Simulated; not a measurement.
# Li5Pt5Sb, a composed functional: a self-consistent calculation at fixed positions

Program: an electronic-structure code (development build), plane waves with its own PAW datasets. The cell is a known structure type with other elements put in, then strained and with its atoms displaced. It was generated, and needn't be a real material.

## Input

Lengths are in Å, energies in eV and positions fractional. Keys for the starting density, mixing and convergence are left out.

```yaml
crystal:
  lattice:
    - [-0.013811, 4.397772, 0.014538]
    - [5.378628, -2.215741, -0.017708]
    - [2.099358, -0.026529, -6.052892]
  atoms:
    - { symbol: Li, position: [0.275927, 0.601521, 0.863579] }
    - { symbol: Li, position: [0.71845, 0.398345, 0.12179] }
    - { symbol: Pt, position: [0.131563, 0.294248, 0.174914] }
    - { symbol: Pt, position: [0.882869, 0.698494, 0.832846] }
    - { symbol: Sb, position: [0.985822, 0.977709, 0.005184] }
    - { symbol: Pt, position: [0.189618, 0.316568, 0.687458] }
    - { symbol: Pt, position: [0.851018, 0.68832, 0.320324] }
    - { symbol: Li, position: [0.997929, 0.987353, 0.51586] }
    - { symbol: Li, position: [0.345839, 0.598575, 0.366428] }
    - { symbol: Li, position: [0.69102, 0.406782, 0.653594] }
    - { symbol: Pt, position: [0.525344, 0.027158, 0.996177] }
kpoints:
  mp_grid: { grid: [5, 4, 3], shift: [0.0, 0.0, 0.0] }
magnetization:
  spin_polarized: false
scf:
  occupations: { method: fermi_dirac }
  lower_state_search: "off"
hamiltonian:
  pseudopotentials: { kind: paw }
  xc: { exchange: slater, correlation: lda }
basis:
  ecutwfc: 420
```

## Result

- Free energy: -68558.3347 eV per cell, -6232.5759 eV per atom (its zero depends on the PAW datasets)
- Energy extrapolated to zero smearing: -68558.2933 eV per cell
- Valence electrons: 120
- k-points at the start of the run: 31
- Spin: not polarised

Electrons near each atom are the smooth valence density's integral over a sphere (radii in Å: Li 1.40, Pt 1.40, Sb 1.40). The spheres may overlap, only waves up to 11 Å⁻¹ are summed, and the values aren't ionic charges.

| Atom | Electrons |
|---|---|
| Li 1 | 4.89 |
| Li 2 | 4.93 |
| Pt 3 | 17.36 |
| Pt 4 | 17.65 |
| Sb 5 | 15.74 |
| Pt 6 | 17.45 |
| Pt 7 | 17.60 |
| Li 8 | 4.05 |
| Li 9 | 4.46 |
| Li 10 | 4.64 |
| Pt 11 | 17.68 |

Long-wave Fourier components of the smooth valence density, as its integral over the cell times exp(-iG·r), in electrons:

| h k l | d, Å | Re | Im |
|---|---|---|---|
| 0 0 1 | 6.049 | 28.6 | 0.52 |
| 0 1 0 | 5.072 | 0.52 | -0.62 |
| 0 1 1 | 4.728 | 24.0 | -2.50 |
| 1 -1 0 | 4.040 | 26.1 | -3.57 |
| 1 0 0 | 4.029 | 29.0 | 0.86 |
| 1 -1 -1 | 3.595 | -8.34 | -0.45 |
| 1 0 1 | 3.565 | 4.32 | 1.14 |
| 0 1 -1 | 3.377 | 19.5 | -0.30 |
| 1 0 -1 | 3.175 | -4.26 | 4.81 |
| 1 -1 1 | 3.165 | -3.85 | -0.71 |
| 0 1 2 | 3.083 | -5.15 | 0.05 |
| 0 0 2 | 3.024 | -6.12 | 0.98 |
| 1 -2 -1 | 2.739 | -1.91 | -2.85 |
| 1 1 1 | 2.719 | -10.7 | 3.87 |

This state isn't known to be the ground state.
